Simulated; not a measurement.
# Pt2Br6, RPBE: a self-consistent calculation at fixed positions

Program: an electronic-structure code (development build), plane waves with its own PAW datasets. The cell is disordered. It was generated, and needn't be a real material.

## Input

Lengths are in Å, energies in eV and positions fractional. Keys for the starting density, mixing and convergence are left out.

```yaml
crystal:
  lattice:
    - [6.366212, 0.673092, 0.375539]
    - [0.192534, 7.025618, -0.144814]
    - [0.025457, -1.191001, 5.787283]
  atoms:
    - { symbol: Pt, position: [0.377462, 0.997862, 0.596294] }
    - { symbol: Pt, position: [0.371144, 0.421601, 0.216728] }
    - { symbol: Br, position: [0.248314, 0.61443, 0.773008] }
    - { symbol: Br, position: [0.830207, 0.704746, 0.524725] }
    - { symbol: Br, position: [0.748899, 0.262455, 0.5174] }
    - { symbol: Br, position: [0.899962, 0.430116, 0.016874] }
    - { symbol: Br, position: [0.59771, 0.83316, 0.063895] }
    - { symbol: Br, position: [0.11979, 0.030897, 0.120353] }
kpoints:
  mp_grid: { grid: [3, 3, 3], shift: [0.0, 0.0, 0.5] }
magnetization:
  spin_polarized: false
scf:
  occupations: { method: fermi_dirac, width: 0.0164 }
  lower_state_search: "off"
hamiltonian:
  pseudopotentials: { kind: paw }
  xc: rpbe
basis:
  ecutwfc: 420
```

## Result

- Free energy: -41801.7151 eV per cell, -5225.2144 eV per atom (its zero depends on the PAW datasets)
- Energy extrapolated to zero smearing: -41801.7059 eV per cell
- Valence electrons: 78
- k-points at the start of the run: 14
- Spin: not polarised

Electrons near each atom are the smooth valence density's integral over a sphere (radii in Å: Pt 1.40, Br 1.40). The spheres may overlap, only waves up to 11 Å⁻¹ are summed, and the values aren't ionic charges.

| Atom | Electrons |
|---|---|
| Pt 1 | 16.36 |
| Pt 2 | 16.37 |
| Br 3 | 5.80 |
| Br 4 | 5.81 |
| Br 5 | 5.81 |
| Br 6 | 5.80 |
| Br 7 | 5.79 |
| Br 8 | 5.80 |

Long-wave Fourier components of the smooth valence density, as the integral over the cell of the density times exp(-iG·r), in electrons:

| h k l | d, Å | Re | Im |
|---|---|---|---|
| 0 1 0 | 6.784 | -1.21 | -2.29 |
| 1 0 0 | 6.341 | -15.4 | -14.7 |
| 0 0 1 | 5.747 | -5.17 | -5.93 |
| 1 1 0 | 5.005 | -7.17 | -2.18 |
| 0 1 -1 | 4.984 | -2.57 | -12.9 |
| 1 0 1 | 4.419 | 4.96 | 2.38 |
| 1 -1 0 | 4.333 | -1.40 | -4.15 |
| 1 0 -1 | 4.114 | 8.37 | -3.09 |
| 1 1 -1 | 4.003 | -6.21 | 8.74 |
| 0 1 1 | 3.961 | -19.5 | 12.5 |
| 1 -1 1 | 3.839 | 16.6 | -8.98 |
| 1 1 1 | 3.580 | 15.7 | -3.22 |
| 0 2 0 | 3.392 | 16.4 | 9.90 |
| 0 2 -1 | 3.267 | -12.8 | 8.24 |

This state isn't known to be the ground state.
